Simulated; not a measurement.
# ONH3, PBEsol: a self-consistent calculation at fixed positions

Program: an electronic-structure code (development build), plane waves with its own PAW datasets. The system is an isolated atom, molecule or cluster in a periodic box.

## Input

Lengths are in Å, energies in eV and positions fractional. Keys for the starting density, mixing and convergence are left out.

```yaml
crystal:
  lattice:
    - [8.573597, 0.0, 0.0]
    - [0.0, 8.811826, 0.0]
    - [0.0, 0.0, 9.323675]
  atoms:
    - { symbol: O, position: [0.467556649, 0.553524868, 0.572893157] }
    - { symbol: "N", position: [0.528675232, 0.446318683, 0.46217369] }
    - { symbol: H, position: [0.55650598, 0.589280378, 0.611827964] }
    - { symbol: H, position: [0.577867969, 0.529779584, 0.388172036] }
    - { symbol: H, position: [0.422132031, 0.410719622, 0.415500049] }
kpoints:
  mp_grid: { grid: [1, 1, 1], shift: [0.0, 0.0, 0.0] }
magnetization:
  spin_polarized: false
scf:
  occupations: { method: gaussian, width: 0.0104 }
  lower_state_search: "off"
hamiltonian:
  pseudopotentials: { kind: paw }
  xc: pbesol
basis:
  ecutwfc: 420
```

## Result

- Free energy: -984.4688 eV per cell, -196.8938 eV per atom (its zero depends on the PAW datasets)
- Energy extrapolated to zero smearing: -984.4688 eV per cell
- Valence electrons: 14
- k-points at the start of the run: 1
- Spin: not polarised

Electrons near each atom are the smooth valence density's integral over a sphere (radii in Å: O 0.95, N 1.02, H 0.66). The spheres may overlap, only waves up to 11 Å⁻¹ are summed, and the values aren't ionic charges.

| Atom | Electrons |
|---|---|
| O 1 | 5.91 |
| N 2 | 5.20 |
| H 3 | 1.25 |
| H 4 | 0.84 |
| H 5 | 0.89 |

Long-wave Fourier components of the smooth valence density, as its integral over the cell times exp(-iG·r), in electrons:

| h k l | d, Å | Re | Im |
|---|---|---|---|
| 0 0 1 | 9.324 | -12.2 | 1.09 |
| 0 1 0 | 8.812 | -12.4 | 0.41 |
| 1 0 0 | 8.574 | -12.8 | -0.08 |
| 0 1 1 | 6.404 | 9.27 | -1.18 |
| 0 1 -1 | 6.404 | 12.3 | 0.77 |
| 1 0 1 | 6.311 | 11.9 | -1.03 |
| 1 0 -1 | 6.311 | 10.5 | 1.14 |
| 1 1 0 | 6.145 | 11.9 | -0.34 |
| 1 -1 0 | 6.145 | 11.0 | 0.48 |
| 1 1 1 | 5.131 | -9.58 | 1.30 |
| 1 1 -1 | 5.131 | -11.2 | -0.95 |
| 1 -1 1 | 5.131 | -11.6 | 0.55 |
| 1 -1 -1 | 5.131 | -7.48 | -1.09 |
| 0 0 2 | 4.662 | 7.75 | -1.67 |

This state isn't known to be the ground state.
